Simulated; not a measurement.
# Co4Ti4O12, PBE +U: a self-consistent calculation at fixed positions

Program: an electronic-structure code (development build), plane waves with its own PAW datasets. The cell is a known structure type with other elements put in, at an estimated volume. It was generated, and needn't be a real material.

## Input

Lengths are in Å, energies in eV and positions fractional. Keys for the starting density, mixing and convergence are left out.

```yaml
crystal:
  lattice:
    - [2.56247872, 1.47944708, 4.74799065]
    - [-2.56247872, 4.43833922, 0.0]
    - [2.56247872, 7.39723135, -4.74799065]
  atoms:
    - { symbol: Co, position: [0.22004, 0.36002, 0.13998], spin: 3.0 }
    - { symbol: Co, position: [0.72004, 0.36002, 0.63998], spin: 3.0 }
    - { symbol: Co, position: [0.27996, 0.63998, 0.36002], spin: 3.0 }
    - { symbol: Co, position: [0.77996, 0.63998, 0.86002], spin: 3.0 }
    - { symbol: Ti, position: [0.29516, 0.14758, 0.85242], spin: 1.0 }
    - { symbol: Ti, position: [0.79516, 0.14758, 0.35242], spin: 1.0 }
    - { symbol: Ti, position: [0.20484, 0.85242, 0.64758], spin: 1.0 }
    - { symbol: Ti, position: [0.70484, 0.85242, 0.14758], spin: 1.0 }
    - { symbol: O, position: [0.14731, 0.95603, 0.41552] }
    - { symbol: O, position: [0.64731, 0.95603, 0.91552] }
    - { symbol: O, position: [0.47236, 0.56283, 0.74057] }
    - { symbol: O, position: [0.97236, 0.56283, 0.24057] }
    - { symbol: O, position: [0.34391, 0.21293, 0.61212] }
    - { symbol: O, position: [0.84391, 0.21293, 0.11212] }
    - { symbol: O, position: [0.35269, 0.04397, 0.08448] }
    - { symbol: O, position: [0.85269, 0.04397, 0.58448] }
    - { symbol: O, position: [0.02764, 0.43717, 0.75943] }
    - { symbol: O, position: [0.52764, 0.43717, 0.25943] }
    - { symbol: O, position: [0.15609, 0.78707, 0.88788] }
    - { symbol: O, position: [0.65609, 0.78707, 0.38788] }
kpoints:
  mp_grid: { grid: [3, 4, 3], shift: [0.0, 0.0, 0.5] }
magnetization:
  spin_polarized: true
scf:
  occupations: { method: fermi_dirac, width: 0.033 }
hamiltonian:
  pseudopotentials: { kind: paw }
  xc: pbe
  hubbard:
    projectors: all-electron-ortho-atomic
    sites:
      - { species: Co, l: d, u: 5.76, j: 0.61 }
      - { species: Ti, l: d, u: 6.54, j: 0.86 }
basis:
  ecutwfc: 420
```

## Result

- Free energy: -37302.2532 eV per cell, -1865.1127 eV per atom (its zero depends on the PAW datasets)
- Energy extrapolated to zero smearing: -37302.2532 eV per cell
- Valence electrons: 188
- k-points at the start of the run: 19
- Spin: collinear
- Total spin moment of the cell: about 11.9 μB

Electrons near each atom are the smooth valence density's integral over a sphere (radii in Å: Co 1.39, Ti 1.40, O 0.95). The spheres may overlap, only waves up to 11 Å⁻¹ are summed, and the values aren't ionic charges. The spin moments are the program's own, from other spheres that don't overlap.

| Atom | Electrons | Spin moment, μB |
|---|---|---|
| Co 1 | 16.12 | 2.63 |
| Co 2 | 16.12 | 2.63 |
| Co 3 | 16.12 | 2.63 |
| Co 4 | 16.12 | 2.63 |
| Ti 5 | 11.96 | 0.04 |
| Ti 6 | 11.96 | 0.04 |
| Ti 7 | 11.96 | 0.04 |
| Ti 8 | 11.96 | 0.04 |
| O 9 | 5.78 | 0.03 |
| O 10 | 5.78 | 0.03 |
| O 11 | 5.78 | 0.03 |
| O 12 | 5.78 | 0.03 |
| O 13 | 5.78 | 0.03 |
| O 14 | 5.78 | 0.03 |
| O 15 | 5.78 | 0.03 |
| O 16 | 5.78 | 0.03 |
| O 17 | 5.78 | 0.03 |
| O 18 | 5.78 | 0.03 |
| O 19 | 5.78 | 0.03 |
| O 20 | 5.78 | 0.03 |

Long-wave Fourier components of the smooth valence density, as its integral over the cell times exp(-iG·r), in electrons:

| h k l | d, Å | Re | Im |
|---|---|---|---|
| 1 0 -1 | 4.748 | 9.11 | 0.00 |
| 0 1 0 | 4.237 | -9.30 | 0.00 |
| 1 0 1 | 4.237 | -9.30 | 0.00 |
| 0 1 2 | 4.237 | -9.30 | 0.00 |
| 1 -1 -1 | 3.767 | -26.4 | 0.00 |
| 0 0 2 | 3.767 | -26.4 | 0.00 |
| 1 1 1 | 3.767 | -26.4 | 0.00 |
| 1 1 -1 | 2.777 | -62.0 | 0.00 |
| 2 0 0 | 2.777 | -62.0 | 0.00 |
| 1 -1 -3 | 2.777 | -62.0 | 0.00 |
| 1 -1 1 | 2.562 | 47.5 | 0.00 |
| 0 2 2 | 2.562 | 47.5 | 0.00 |
| 1 1 3 | 2.562 | 47.5 | 0.00 |
| 2 -1 -2 | 2.397 | 8.92 | 0.00 |

This state isn't known to be the ground state.
